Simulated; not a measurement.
# Li6P2O8, PBE: a self-consistent calculation at fixed positions

Program: an electronic-structure code (development build), plane waves with its own PAW datasets. The cell is a slab in vacuum. It was generated, and needn't be a real material.

## Input

Lengths are in Å, energies in eV and positions fractional. Keys for the starting density, mixing and convergence are left out.

```yaml
crystal:
  lattice:
    - [5.139446, 0.0, 0.0]
    - [-0.10369, -11.402533, 0.0]
    - [0.0, 0.0, 13.867812]
  atoms:
    - { symbol: Li, position: [0.328841, 0.135063, 0.061753] }
    - { symbol: Li, position: [0.672348, 0.963567, 0.152565] }
    - { symbol: Li, position: [0.334763, 0.633329, 0.064309] }
    - { symbol: Li, position: [0.668042, 0.454439, 0.154189] }
    - { symbol: Li, position: [0.825233, 0.211397, 0.149353] }
    - { symbol: Li, position: [0.166687, 0.862544, 0.062324] }
    - { symbol: P, position: [0.834955, 0.69842, 0.155438] }
    - { symbol: P, position: [0.194699, 0.385577, 0.057614] }
    - { symbol: O, position: [0.679945, 0.148003, 0.028814] }
    - { symbol: O, position: [0.326516, 0.997732, 0.157128] }
    - { symbol: O, position: [0.710891, 0.678844, 0.065926] }
    - { symbol: O, position: [0.30922, 0.45531, 0.121341] }
    - { symbol: O, position: [0.094489, 0.735729, 0.135975] }
    - { symbol: O, position: [0.882489, 0.417899, 0.049338] }
    - { symbol: O, position: [0.184927, 0.26281, 0.129254] }
    - { symbol: O, position: [0.815571, 0.950023, 0.028174] }
kpoints:
  mp_grid: { grid: [4, 2, 1], shift: [0.0, 0.0, 0.0] }
magnetization:
  spin_polarized: false
scf:
  occupations: { method: fermi_dirac }
  lower_state_search: "off"
hamiltonian:
  pseudopotentials: { kind: paw }
  xc: pbe
basis:
  ecutwfc: 420
```

## Result

- Free energy: -7274.4709 eV per cell, -454.6544 eV per atom (its zero depends on the PAW datasets)
- Energy extrapolated to zero smearing: -7274.2462 eV per cell
- Valence electrons: 76
- k-points at the start of the run: 6
- Spin: not polarised

Electrons near each atom are the smooth valence density's integral over a sphere (radii in Å: Li 1.40, P 1.39, O 0.95). The spheres may overlap, only waves up to 11 Å⁻¹ are summed, and the values aren't ionic charges.

| Atom | Electrons |
|---|---|
| Li 1 | 3.48 |
| Li 2 | 3.38 |
| Li 3 | 2.93 |
| Li 4 | 3.15 |
| Li 5 | 2.92 |
| Li 6 | 3.15 |
| P 7 | 8.24 |
| P 8 | 8.32 |
| O 9 | 5.31 |
| O 10 | 5.42 |
| O 11 | 5.96 |
| O 12 | 6.14 |
| O 13 | 6.02 |
| O 14 | 5.71 |
| O 15 | 5.70 |
| O 16 | 5.31 |

Long-wave Fourier components of the smooth valence density, as the integral over the cell of the density times exp(-iG·r), in electrons:

| h k l | d, Å | Re | Im |
|---|---|---|---|
| 0 0 1 | 13.868 | 58.5 | -40.0 |
| 0 1 0 | 11.402 | -1.41 | -1.66 |
| 0 1 1 | 8.808 | -0.48 | -0.79 |
| 0 1 -1 | 8.808 | -2.26 | -4.14 |
| 0 0 2 | 6.934 | 20.7 | -53.2 |
| 0 1 2 | 5.925 | -0.38 | 0.55 |
| 0 1 -2 | 5.925 | -0.61 | -7.27 |
| 0 2 0 | 5.701 | 0.53 | 1.61 |
| 0 2 1 | 5.273 | 1.73 | 2.30 |
| 0 2 -1 | 5.273 | -0.02 | 0.29 |
| 1 0 0 | 5.139 | 5.31 | 0.64 |
| 1 0 1 | 4.819 | -0.88 | 0.96 |
| 1 0 -1 | 4.819 | 9.66 | 5.79 |
| 1 -1 0 | 4.701 | 1.27 | 0.43 |

This state isn't known to be the ground state.
